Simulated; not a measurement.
# Tb2P2O8, r2SCAN: a self-consistent calculation at fixed positions

Program: an electronic-structure code (development build), plane waves with its own PAW datasets. The cell is strained, with displaced atoms. It was generated, and needn't be a real material.

## Input

Lengths are in Å, energies in eV and positions fractional. Keys for the starting density, mixing and convergence are left out.

```yaml
crystal:
  lattice:
    - [-3.562567, 3.574264, 3.009127]
    - [3.545516, -3.507081, 2.912691]
    - [3.435606, 3.380119, -2.932213]
  atoms:
    - { symbol: Tb, position: [0.008988, 0.989225, 0.96139] }
    - { symbol: Tb, position: [0.752601, 0.261207, 0.49366] }
    - { symbol: P, position: [0.485289, 0.496687, 0.965393] }
    - { symbol: P, position: [0.258447, 0.763118, 0.487293] }
    - { symbol: O, position: [0.497042, 0.340653, 0.196813] }
    - { symbol: O, position: [0.12605, 0.442717, 0.361055] }
    - { symbol: O, position: [0.120725, 0.352415, 0.806175] }
    - { symbol: O, position: [0.112273, 0.791071, 0.724518] }
    - { symbol: O, position: [0.229462, 0.939396, 0.365845] }
    - { symbol: O, position: [0.664029, 0.501782, 0.819791] }
    - { symbol: O, position: [0.608505, 0.923162, 0.662856] }
    - { symbol: O, position: [0.651926, 0.877032, 0.194956] }
kpoints:
  mp_grid: { grid: [4, 4, 4], shift: [0.5, 0.5, 0.5] }
magnetization:
  spin_polarized: false
scf:
  occupations: { method: fermi_dirac }
  lower_state_search: standard
hamiltonian:
  pseudopotentials: { kind: paw }
  xc: r2scan
basis:
  ecutwfc: 500
```

## Result

- Free energy: -25981.7016 eV per cell, -2165.1418 eV per atom (its zero depends on the PAW datasets)
- Energy extrapolated to zero smearing: -25981.7014 eV per cell
- Valence electrons: 96
- k-points at the start of the run: 32
- Spin: not polarised

Electrons near each atom are the smooth valence density's integral over a sphere (radii in Å: Tb 1.40, P 1.39, O 0.95). The spheres may overlap, only waves up to 11 Å⁻¹ are summed, and the values aren't ionic charges.

| Atom | Electrons |
|---|---|
| Tb 1 | 17.11 |
| Tb 2 | 17.07 |
| P 3 | 7.31 |
| P 4 | 9.49 |
| O 5 | 5.77 |
| O 6 | 5.99 |
| O 7 | 5.81 |
| O 8 | 5.86 |
| O 9 | 6.07 |
| O 10 | 5.99 |
| O 11 | 5.89 |
| O 12 | 5.73 |

Long-wave Fourier components of the smooth valence density, as its integral over the cell times exp(-iG·r), in electrons:

| h k l | d, Å | Re | Im |
|---|---|---|---|
| 1 -1 0 | 5.016 | -0.91 | -1.03 |
| 0 0 1 | 4.837 | -3.55 | 4.92 |
| 1 0 0 | 4.557 | 8.97 | 6.70 |
| 1 0 -1 | 4.526 | 9.77 | -15.1 |
| 0 1 0 | 4.503 | 9.57 | -8.01 |
| 0 1 -1 | 4.458 | 11.0 | 8.95 |
| 1 -1 -1 | 3.489 | 34.1 | -4.16 |
| 1 -1 1 | 3.475 | 35.4 | 0.52 |
| 1 1 -1 | 2.960 | -2.44 | -2.07 |
| 2 -1 0 | 2.812 | 1.13 | -4.99 |
| 2 -1 -1 | 2.808 | 7.32 | -0.07 |
| 1 -2 0 | 2.774 | 3.66 | -6.43 |
| 1 -2 1 | 2.760 | 4.18 | 2.87 |
| 1 0 1 | 2.742 | 4.04 | 2.45 |

This state isn't known to be the ground state.
